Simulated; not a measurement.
# Ca2W2O8, PBE with spin-orbit coupling: a self-consistent calculation at fixed positions

Program: an electronic-structure code (development build), plane waves with its own PAW datasets. The cell is strained, with displaced atoms. It was generated, and needn't be a real material.

## Input

Lengths are in Å, energies in eV and positions fractional. Keys for the starting density, mixing and convergence are left out.

```yaml
crystal:
  lattice:
    - [-0.205822, 5.373594, 0.04848]
    - [5.276678, -0.205822, -0.044057]
    - [2.583211, 2.531307, -5.746233]
  atoms:
    - { symbol: Ca, position: [0.871891, 0.618925, 0.757993] }
    - { symbol: Ca, position: [0.124875, 0.379673, 0.253648] }
    - { symbol: W, position: [0.376057, 0.131964, 0.7485] }
    - { symbol: W, position: [0.627177, 0.879692, 0.244177] }
    - { symbol: O, position: [0.702616, 0.35864, 0.585892] }
    - { symbol: O, position: [0.859686, 0.721294, 0.088013] }
    - { symbol: O, position: [0.219724, 0.054471, 0.583749] }
    - { symbol: O, position: [0.555772, 0.2042, 0.079631] }
    - { symbol: O, position: [0.299697, 0.635741, 0.421293] }
    - { symbol: O, position: [0.133585, 0.264054, 0.931769] }
    - { symbol: O, position: [0.777733, 0.931919, 0.425045] }
    - { symbol: O, position: [0.444879, 0.797285, 0.918519] }
kpoints:
  mp_grid: { grid: [4, 4, 3], shift: [0.5, 0.5, 0.0] }
magnetization:
  noncollinear: true
  spin_orbit: true
scf:
  occupations: { method: fermi_dirac }
hamiltonian:
  pseudopotentials: { kind: paw_fr }
  xc: pbe
basis:
  ecutwfc: 420
```

## Result

- Free energy: -29003.9589 eV per cell, -2416.9966 eV per atom (its zero depends on the PAW datasets)
- Energy extrapolated to zero smearing: -29003.9589 eV per cell
- Valence electrons: 96
- k-points at the start of the run: 24
- Spin: spinor wavefunctions, with every site's spin moment under 0.01 μB

Electrons near each atom are the smooth valence density's integral over a sphere (radii in Å: Ca 1.40, W 1.40, O 0.95). The spheres may overlap, only waves up to 11 Å⁻¹ are summed, and the values aren't ionic charges.

| Atom | Electrons |
|---|---|
| Ca 1 | 8.43 |
| Ca 2 | 8.42 |
| W 3 | 13.88 |
| W 4 | 13.86 |
| O 5 | 5.82 |
| O 6 | 5.75 |
| O 7 | 5.81 |
| O 8 | 5.75 |
| O 9 | 5.77 |
| O 10 | 5.73 |
| O 11 | 5.78 |
| O 12 | 5.71 |

Long-wave Fourier components of the smooth valence density, as its integral over the cell times exp(-iG·r), in electrons:

| h k l | d, Å | Re | Im |
|---|---|---|---|
| 0 0 1 | 5.747 | 0.68 | -0.07 |
| 1 0 0 | 4.891 | -8.44 | 0.46 |
| 1 0 1 | 4.827 | 7.88 | 0.01 |
| 0 1 1 | 4.815 | 9.20 | -0.09 |
| 0 1 0 | 4.758 | 8.12 | -0.32 |
| 1 -1 0 | 3.910 | 0.55 | -0.23 |
| 1 1 1 | 3.619 | 0.94 | 0.19 |
| 1 -1 -1 | 3.269 | -27.7 | -0.17 |
| 1 -1 1 | 3.197 | 28.2 | -0.25 |
| 1 0 -1 | 3.143 | -8.54 | 0.88 |
| 0 1 2 | 3.121 | -8.51 | -1.03 |
| 1 0 2 | 3.092 | 8.98 | -0.06 |
| 0 1 -1 | 3.075 | -8.78 | -0.31 |
| 1 1 0 | 3.064 | -26.5 | -0.02 |

This state isn't known to be the ground state.
